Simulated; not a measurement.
# ClBi2O4Yb, BLYP +U: a self-consistent calculation at fixed positions

Program: an electronic-structure code (development build), plane waves with its own PAW datasets. The cell is strained, with displaced atoms. It was generated, and needn't be a real material.

## Input

Lengths are in Å, energies in eV and positions fractional. Keys for the starting density, mixing and convergence are left out.

```yaml
crystal:
  lattice:
    - [3.843153, 0.031858, -0.011356]
    - [0.031858, 3.878432, 0.015509]
    - [-0.026278, 0.035889, 8.90057]
  atoms:
    - { symbol: Cl, position: [0.986417, 0.980765, 0.501613] }
    - { symbol: Bi, position: [0.514212, 0.505184, 0.725967] }
    - { symbol: Bi, position: [0.490836, 0.500303, 0.272152] }
    - { symbol: O, position: [0.539901, 0.975768, 0.843184] }
    - { symbol: O, position: [0.992252, 0.512783, 0.850246] }
    - { symbol: O, position: [0.462424, 0.019461, 0.154068] }
    - { symbol: O, position: [0.991806, 0.504225, 0.140715] }
    - { symbol: Yb, position: [0.014158, 0.998989, 0.000561] }
kpoints:
  mp_grid: { grid: [5, 5, 2], shift: [0.0, 0.0, 0.0] }
magnetization:
  spin_polarized: true
scf:
  occupations: { method: fermi_dirac, width: 0.0112 }
hamiltonian:
  pseudopotentials: { kind: paw }
  xc: blyp
  hubbard:
    projectors: all-electron-ortho-atomic
    sites: [{ species: Yb, l: f, u_eff: 2.23 }]
    double_counting: amf
basis:
  ecutwfc: 420
```

## Result

- Free energy: -42035.9727 eV per cell, -5254.4966 eV per atom (its zero depends on the PAW datasets)
- Energy extrapolated to zero smearing: -42035.9727 eV per cell
- Valence electrons: 85
- k-points at the start of the run: 26
- Spin: collinear
- Total spin moment of the cell: about 1.0 μB

Electrons near each atom are the smooth valence density's integral over a sphere (radii in Å: Cl 1.28, Bi 1.40, O 0.95, Yb 1.40). The spheres may overlap, only waves up to 11 Å⁻¹ are summed, and the values aren't ionic charges. The spin moments are the program's own, from other spheres that don't overlap.

| Atom | Electrons | Spin moment, μB |
|---|---|---|
| Cl 1 | 6.20 | 0.00 |
| Bi 2 | 12.81 | 0.00 |
| Bi 3 | 12.75 | 0.00 |
| O 4 | 5.74 | 0.02 |
| O 5 | 5.74 | 0.02 |
| O 6 | 5.75 | 0.01 |
| O 7 | 5.73 | 0.02 |
| Yb 8 | 22.04 | 0.93 |

Eigenvalues of the Hubbard occupation matrices (spin up; spin down):

- Yb 8 4f: 1.00 1.00 1.00 1.00 1.00 1.00 1.00; 0.09 1.00 1.00 1.00 1.00 1.00 1.00

Long-wave Fourier components of the smooth valence density, as its integral over the cell times exp(-iG·r), in electrons:

| h k l | d, Å | Re | Im |
|---|---|---|---|
| 0 0 1 | 8.900 | 25.8 | 0.25 |
| 0 0 2 | 4.450 | -2.42 | -0.71 |
| 0 1 0 | 3.878 | 3.68 | 1.72 |
| 1 0 0 | 3.843 | 4.06 | -0.35 |
| 0 1 1 | 3.566 | 14.1 | -0.21 |
| 0 1 -1 | 3.545 | 17.3 | 0.07 |
| 1 0 -1 | 3.536 | 20.1 | -1.81 |
| 1 0 1 | 3.520 | 13.5 | -1.50 |
| 0 0 3 | 2.967 | 2.22 | -0.88 |
| 0 1 2 | 2.935 | 31.8 | 0.14 |
| 1 0 -2 | 2.917 | 36.6 | -1.45 |
| 0 1 -2 | 2.912 | 34.2 | 0.00 |
| 1 0 2 | 2.900 | 33.1 | -1.55 |
| 1 1 0 | 2.752 | 15.5 | -1.13 |

This state isn't known to be the ground state.
